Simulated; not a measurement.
# Mn2P7, PBE: a self-consistent calculation at fixed positions

Program: an electronic-structure code (development build), plane waves with its own PAW datasets. The cell is a crystal's, with a point defect. It was generated, and needn't be a real material.

## Input

Lengths are in Å, energies in eV and positions fractional. Keys for the starting density, mixing and convergence are left out.

```yaml
crystal:
  lattice:
    - [5.644959, 0.018356, -0.038403]
    - [-2.125917, 4.390182, -0.024658]
    - [-1.71197, -1.268723, 5.272834]
  atoms:
    - { symbol: Mn, position: [0.164049, 0.169192, 0.725521] }
    - { symbol: Mn, position: [0.770014, 0.790788, 0.300651] }
    - { symbol: P, position: [0.477119, 0.956056, 0.268472] }
    - { symbol: P, position: [0.527563, 0.026535, 0.738182] }
    - { symbol: P, position: [0.072798, 0.603665, 0.206394] }
    - { symbol: P, position: [0.98944, 0.42438, 0.73664] }
    - { symbol: P, position: [0.600096, 0.713156, 0.888681] }
    - { symbol: P, position: [0.169067, 0.265488, 0.34226] }
    - { symbol: P, position: [0.891156, 0.762223, 0.695494] }
kpoints:
  mp_grid: { grid: [4, 4, 4], shift: [0.5, 0.5, 0.5] }
magnetization:
  spin_polarized: false
scf:
  occupations: { method: fermi_dirac }
  lower_state_search: "off"
hamiltonian:
  pseudopotentials: { kind: paw }
  xc: pbe
basis:
  ecutwfc: 420
```

## Result

- Free energy: -13083.6371 eV per cell, -1453.7375 eV per atom (its zero depends on the PAW datasets)
- Energy extrapolated to zero smearing: -13083.5442 eV per cell
- Valence electrons: 65
- k-points at the start of the run: 32
- Spin: not polarised

Electrons near each atom are the smooth valence density's integral over a sphere (radii in Å: Mn 1.40, P 1.39). The spheres may overlap, only waves up to 11 Å⁻¹ are summed, and the values aren't ionic charges.

| Atom | Electrons |
|---|---|
| Mn 1 | 15.95 |
| Mn 2 | 15.40 |
| P 3 | 4.90 |
| P 4 | 4.94 |
| P 5 | 5.04 |
| P 6 | 5.56 |
| P 7 | 5.31 |
| P 8 | 4.79 |
| P 9 | 6.18 |

Long-wave Fourier components of the smooth valence density, as its integral over the cell times exp(-iG·r), in electrons:

| h k l | d, Å | Re | Im |
|---|---|---|---|
| 0 0 1 | 5.250 | -6.63 | 3.32 |
| 1 0 0 | 4.710 | 9.47 | 1.75 |
| 1 0 -1 | 4.439 | -18.6 | -5.09 |
| 1 -1 0 | 4.377 | 20.0 | 4.66 |
| 0 1 0 | 4.266 | 9.34 | 4.82 |
| 0 1 -1 | 3.790 | -21.8 | -1.68 |
| 1 -1 -1 | 3.547 | -7.38 | -1.44 |
| 1 -1 1 | 3.203 | -3.75 | 1.71 |
| 1 0 1 | 2.989 | 11.7 | 3.28 |
| 0 1 1 | 2.977 | 14.6 | 2.55 |
| 1 0 -2 | 2.784 | 0.78 | 3.77 |
| 1 1 -1 | 2.754 | -7.87 | -3.67 |
| 2 -1 -1 | 2.709 | -20.7 | -6.17 |
| 2 -1 0 | 2.676 | 6.61 | 1.29 |

This state isn't known to be the ground state.
